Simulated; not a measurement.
# Eu8Si4, PBEsol: a self-consistent calculation at fixed positions

Program: an electronic-structure code (development build), plane waves with its own PAW datasets. The cell is strained, with displaced atoms. It was generated, and needn't be a real material.

## Input

Lengths are in Å, energies in eV and positions fractional. Keys for the starting density, mixing and convergence are left out.

```yaml
crystal:
  lattice:
    - [7.613083, -0.001054, 0.002454]
    - [-0.00068, 4.909161, 0.000508]
    - [0.002945, 0.000945, 9.125313]
  atoms:
    - { symbol: Eu, position: [0.002008, 0.261423, 0.693488] }
    - { symbol: Eu, position: [0.468525, 0.743907, 0.185647] }
    - { symbol: Eu, position: [0.506318, 0.252457, 0.839265] }
    - { symbol: Eu, position: [0.976771, 0.74659, 0.345665] }
    - { symbol: Si, position: [0.21936, 0.253336, 0.415023] }
    - { symbol: Si, position: [0.209389, 0.841439, 0.894976] }
    - { symbol: Si, position: [0.757446, 0.23968, 0.086155] }
    - { symbol: Si, position: [0.76157, 0.774379, 0.574702] }
    - { symbol: Eu, position: [0.170281, 0.281828, 0.072348] }
    - { symbol: Eu, position: [0.327276, 0.791973, 0.565212] }
    - { symbol: Eu, position: [0.643631, 0.265219, 0.394146] }
    - { symbol: Eu, position: [0.821685, 0.744406, 0.9151] }
kpoints:
  mp_grid: { grid: [3, 4, 2], shift: [0.0, 0.0, 0.5] }
magnetization:
  spin_polarized: false
scf:
  occupations: { method: fermi_dirac }
  lower_state_search: "off"
hamiltonian:
  pseudopotentials: { kind: paw }
  xc: pbesol
basis:
  ecutwfc: 420
```

## Result

- Free energy: -71754.3043 eV per cell, -5979.5254 eV per atom (its zero depends on the PAW datasets)
- Energy extrapolated to zero smearing: -71751.0303 eV per cell
- Valence electrons: 152
- k-points at the start of the run: 12
- Spin: not polarised

Electrons near each atom are the smooth valence density's integral over a sphere (radii in Å: Eu 1.40, Si 1.40). The spheres may overlap, only waves up to 11 Å⁻¹ are summed, and the values aren't ionic charges.

| Atom | Electrons |
|---|---|
| Eu 1 | 14.73 |
| Eu 2 | 14.74 |
| Eu 3 | 14.75 |
| Eu 4 | 14.80 |
| Si 5 | 3.20 |
| Si 6 | 3.20 |
| Si 7 | 3.17 |
| Si 8 | 3.19 |
| Eu 9 | 14.83 |
| Eu 10 | 14.81 |
| Eu 11 | 14.80 |
| Eu 12 | 14.82 |

Long-wave Fourier components of the smooth valence density, as its integral over the cell times exp(-iG·r), in electrons:

| h k l | d, Å | Re | Im |
|---|---|---|---|
| 0 0 1 | 9.125 | 0.68 | -1.58 |
| 1 0 0 | 7.613 | -0.51 | -1.38 |
| 1 0 1 | 5.848 | -2.24 | 6.50 |
| 1 0 -1 | 5.844 | -0.68 | -4.89 |
| 0 1 0 | 4.909 | -0.84 | -0.57 |
| 0 0 2 | 4.563 | 1.69 | 10.5 |
| 0 1 1 | 4.324 | 11.6 | -3.06 |
| 0 1 -1 | 4.323 | -18.9 | -9.98 |
| 1 -1 0 | 4.126 | -1.32 | -4.46 |
| 1 1 0 | 4.125 | -3.21 | -0.74 |
| 1 0 2 | 3.915 | -29.9 | -6.03 |
| 1 0 -2 | 3.913 | 31.7 | -3.10 |
| 2 0 0 | 3.807 | 14.9 | 2.98 |
| 1 -1 1 | 3.760 | 27.2 | 7.07 |

This state isn't known to be the ground state.
